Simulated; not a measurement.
# Eu4Cr2Si6, a composed functional: a self-consistent calculation at fixed positions

Program: an electronic-structure code (development build), plane waves with its own PAW datasets. The cell is a known structure type with other elements put in, at an estimated volume. It was generated, and needn't be a real material.

## Input

Lengths are in Å, energies in eV and positions fractional. Keys for the starting density, mixing and convergence are left out.

```yaml
crystal:
  lattice:
    - [4.09051543, 7.08497866, 0.0]
    - [-4.09051543, 7.08497866, 0.0]
    - [0.0, 0.0, 4.28661328]
  atoms:
    - { symbol: Eu, position: [0.5, 0.5, 0.0] }
    - { symbol: Eu, position: [0.5, 0.0, 0.0] }
    - { symbol: Eu, position: [0.0, 0.5, 0.0] }
    - { symbol: Cr, position: [0.3333, 0.3334, 0.5] }
    - { symbol: Cr, position: [0.6666, 0.6667, 0.5] }
    - { symbol: Si, position: [0.16376, 0.16376, 0.5] }
    - { symbol: Si, position: [0.83624, 0.32752, 0.5] }
    - { symbol: Si, position: [0.67248, 0.16376, 0.5] }
    - { symbol: Si, position: [0.83624, 0.83624, 0.5] }
    - { symbol: Si, position: [0.16376, 0.67248, 0.5] }
    - { symbol: Si, position: [0.32752, 0.83624, 0.5] }
    - { symbol: Eu, position: [0.0, 0.0, 0.0] }
kpoints:
  mp_grid: { grid: [3, 3, 4], shift: [0.0, 0.0, 0.0] }
magnetization:
  spin_polarized: false
scf:
  occupations: { method: methfessel_paxton, width: 0.0434 }
hamiltonian:
  pseudopotentials: { kind: paw }
  xc: { exchange: r2scan, correlation: pbesol }
basis:
  ecutwfc: 500
```

## Result

- Free energy: -45761.1232 eV per cell, -3813.4269 eV per atom (its zero depends on the PAW datasets)
- Energy extrapolated to zero smearing: -45761.1234 eV per cell
- Valence electrons: 120
- k-points at the start of the run: 12
- Spin: not polarised

Electrons near each atom are the smooth valence density's integral over a sphere (radii in Å: Eu 1.40, Cr 1.40, Si 1.40). The spheres may overlap, only waves up to 11 Å⁻¹ are summed, and the values aren't ionic charges.

| Atom | Electrons |
|---|---|
| Eu 1 | 14.67 |
| Eu 2 | 14.67 |
| Eu 3 | 14.67 |
| Cr 4 | 13.40 |
| Cr 5 | 13.40 |
| Si 6 | 3.65 |
| Si 7 | 3.65 |
| Si 8 | 3.65 |
| Si 9 | 3.65 |
| Si 10 | 3.65 |
| Si 11 | 3.65 |
| Eu 12 | 14.70 |

Long-wave Fourier components of the smooth valence density, as its integral over the cell times exp(-iG·r), in electrons:

| h k l | d, Å | Re | Im |
|---|---|---|---|
| 0 1 0 | 7.085 | -9.38 | 0.00 |
| 1 0 0 | 7.085 | -9.38 | 0.00 |
| 1 1 0 | 7.085 | -9.38 | 0.00 |
| 0 0 1 | 4.287 | 13.4 | 0.00 |
| 1 -1 0 | 4.090 | 18.2 | 0.01 |
| 1 2 0 | 4.090 | 18.2 | -0.01 |
| 2 1 0 | 4.090 | 18.2 | 0.01 |
| 0 1 1 | 3.668 | 8.65 | 0.00 |
| 0 1 -1 | 3.668 | 8.65 | 0.00 |
| 1 0 1 | 3.668 | 8.65 | 0.00 |
| 1 0 -1 | 3.668 | 8.65 | 0.00 |
| 1 1 1 | 3.668 | 8.64 | 0.00 |
| 1 1 -1 | 3.668 | 8.64 | 0.00 |
| 0 2 0 | 3.542 | 28.4 | 0.01 |

This state isn't known to be the ground state.
